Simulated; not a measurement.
# O10RbNb3Sr2, r2SCAN: a self-consistent calculation at fixed positions

Program: an electronic-structure code (development build), plane waves with its own PAW datasets. The cell is strained, with displaced atoms. It was generated, and needn't be a real material.

## Input

Lengths are in Å, energies in eV and positions fractional. Keys for the starting density, mixing and convergence are left out.

```yaml
crystal:
  lattice:
    - [3.870944, 0.012238, 0.044488]
    - [0.012238, 3.849182, -0.034848]
    - [0.174449, -0.136647, 15.136306]
  atoms:
    - { symbol: O, position: [0.988525, 0.479388, 0.267963] }
    - { symbol: O, position: [0.43419, 0.023028, 0.265966] }
    - { symbol: O, position: [0.990936, 0.489334, 0.730921] }
    - { symbol: O, position: [0.513935, 0.002731, 0.733229] }
    - { symbol: O, position: [0.031822, 0.982648, 0.403107] }
    - { symbol: O, position: [0.007395, 0.00354, 0.599466] }
    - { symbol: Rb, position: [0.511413, 0.500267, 0.509262] }
    - { symbol: O, position: [0.035058, 0.54111, 0.009183] }
    - { symbol: O, position: [0.490829, 0.982253, 0.98862] }
    - { symbol: Nb, position: [0.970603, 0.021414, 0.003043] }
    - { symbol: Nb, position: [0.950801, 0.005915, 0.284536] }
    - { symbol: Nb, position: [0.00156, 0.001763, 0.71473] }
    - { symbol: Sr, position: [0.513453, 0.506647, 0.151] }
    - { symbol: Sr, position: [0.461395, 0.517547, 0.851701] }
    - { symbol: O, position: [0.991305, 0.030222, 0.134934] }
    - { symbol: O, position: [0.025533, 0.035433, 0.867991] }
kpoints:
  mp_grid: { grid: [5, 5, 2], shift: [0.0, 0.0, 0.0] }
magnetization:
  spin_polarized: false
scf:
  occupations: { method: fermi_dirac, width: 0.0194 }
  lower_state_search: "off"
hamiltonian:
  pseudopotentials: { kind: paw }
  xc: r2scan
basis:
  ecutwfc: 500
```

## Result

- Free energy: -29785.7322 eV per cell, -1861.6083 eV per atom (its zero depends on the PAW datasets)
- Energy extrapolated to zero smearing: -29785.7322 eV per cell
- Valence electrons: 128
- k-points at the start of the run: 26
- Spin: not polarised

Electrons near each atom are the smooth valence density's integral over a sphere (radii in Å: O 0.95, Rb 1.40, Nb 1.40, Sr 1.40). The spheres may overlap, only waves up to 11 Å⁻¹ are summed, and the values aren't ionic charges.

| Atom | Electrons |
|---|---|
| O 1 | 5.88 |
| O 2 | 5.87 |
| O 3 | 5.88 |
| O 4 | 5.87 |
| O 5 | 5.67 |
| O 6 | 5.78 |
| Rb 7 | 7.45 |
| O 8 | 5.87 |
| O 9 | 5.85 |
| Nb 10 | 12.23 |
| Nb 11 | 12.41 |
| Nb 12 | 12.61 |
| Sr 13 | 8.08 |
| Sr 14 | 8.08 |
| O 15 | 5.76 |
| O 16 | 5.74 |

Long-wave Fourier components of the smooth valence density, as its integral over the cell times exp(-iG·r), in electrons:

| h k l | d, Å | Re | Im |
|---|---|---|---|
| 0 0 1 | 15.131 | 17.2 | 0.25 |
| 0 0 2 | 7.566 | -15.3 | -1.30 |
| 0 0 3 | 5.044 | 13.6 | 1.45 |
| 1 0 0 | 3.870 | 28.0 | -0.79 |
| 0 1 0 | 3.849 | 28.0 | -2.23 |
| 0 0 4 | 3.783 | 24.4 | -0.28 |
| 1 0 1 | 3.770 | 3.20 | -1.57 |
| 0 1 -1 | 3.746 | 2.56 | -0.48 |
| 1 0 -1 | 3.729 | -0.65 | 0.36 |
| 0 1 1 | 3.714 | 0.61 | 0.12 |
| 1 0 2 | 3.478 | -2.85 | -2.10 |
| 0 1 -2 | 3.456 | -4.99 | 1.63 |
| 1 0 -2 | 3.414 | -8.65 | 0.35 |
| 0 1 2 | 3.405 | -5.91 | 4.34 |

This state isn't known to be the ground state.
